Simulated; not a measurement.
# Sn2Se4N4C4, PBE: a self-consistent calculation at fixed positions

Program: an electronic-structure code (development build), plane waves with its own PAW datasets. The cell is a known structure type with other elements put in, then strained and with its atoms displaced. It was generated, and needn't be a real material.

## Input

Lengths are in Å, energies in eV and positions fractional. Keys for the starting density, mixing and convergence are left out.

```yaml
crystal:
  lattice:
    - [4.993326, -0.022074, 0.074007]
    - [-0.352008, 5.890274, 0.060556]
    - [-1.168151, -1.86563, 10.154669]
  atoms:
    - { symbol: Sn, position: [0.682998, 0.178033, 0.239543] }
    - { symbol: Sn, position: [0.3177, 0.823144, 0.758849] }
    - { symbol: Se, position: [0.22508, 0.856788, 0.092812] }
    - { symbol: Se, position: [0.7601, 0.129219, 0.9019] }
    - { symbol: Se, position: [0.122962, 0.279312, 0.627401] }
    - { symbol: Se, position: [0.876909, 0.711942, 0.372463] }
    - { symbol: "N", position: [0.34628, 0.405181, 0.151357] }
    - { symbol: "N", position: [0.636858, 0.585562, 0.853924] }
    - { symbol: "N", position: [0.426235, 0.227563, 0.405339] }
    - { symbol: "N", position: [0.57813, 0.771441, 0.595324] }
    - { symbol: C, position: [0.324813, 0.601375, 0.131031] }
    - { symbol: C, position: [0.69492, 0.400913, 0.869988] }
    - { symbol: C, position: [0.30795, 0.238345, 0.499334] }
    - { symbol: C, position: [0.701089, 0.742992, 0.498754] }
kpoints:
  mp_grid: { grid: [4, 3, 2], shift: [0.5, 0.5, 0.0] }
magnetization:
  spin_polarized: false
scf:
  occupations: { method: fermi_dirac }
  lower_state_search: "off"
hamiltonian:
  pseudopotentials: { kind: paw }
  xc: pbe
basis:
  ecutwfc: 420
```

## Result

- Free energy: -36459.7698 eV per cell, -2604.2693 eV per atom (its zero depends on the PAW datasets)
- Energy extrapolated to zero smearing: -36459.7698 eV per cell
- Valence electrons: 128
- k-points at the start of the run: 12
- Spin: not polarised

Electrons near each atom are the smooth valence density's integral over a sphere (radii in Å: Sn 1.40, Se 1.40, N 1.02, C 1.06). The spheres may overlap, only waves up to 11 Å⁻¹ are summed, and the values aren't ionic charges.

| Atom | Electrons |
|---|---|
| Sn 1 | 11.98 |
| Sn 2 | 11.99 |
| Se 3 | 15.40 |
| Se 4 | 15.37 |
| Se 5 | 15.43 |
| Se 6 | 15.53 |
| N 7 | 5.19 |
| N 8 | 5.29 |
| N 9 | 5.32 |
| N 10 | 5.24 |
| C 11 | 4.67 |
| C 12 | 4.79 |
| C 13 | 4.83 |
| C 14 | 4.78 |

Long-wave Fourier components of the smooth valence density, as its integral over the cell times exp(-iG·r), in electrons:

| h k l | d, Å | Re | Im |
|---|---|---|---|
| 0 0 1 | 10.191 | 0.85 | 0.29 |
| 0 1 0 | 5.803 | 11.2 | 0.44 |
| 0 1 -1 | 5.457 | 5.44 | -0.53 |
| 0 0 2 | 5.096 | -6.22 | 0.24 |
| 1 0 0 | 4.954 | -4.14 | 0.17 |
| 0 1 1 | 4.711 | 15.5 | 2.08 |
| 1 0 -1 | 4.660 | -14.0 | 0.50 |
| 1 0 1 | 4.276 | -1.96 | -0.78 |
| 0 1 -2 | 4.199 | 2.80 | 0.97 |
| 1 -1 0 | 3.929 | -8.92 | -0.69 |
| 1 0 -2 | 3.763 | 50.6 | 0.74 |
| 1 -1 1 | 3.701 | -49.9 | 0.57 |
| 1 1 -1 | 3.636 | 15.6 | 1.51 |
| 1 -1 -1 | 3.631 | -5.02 | 0.61 |

This state isn't known to be the ground state.
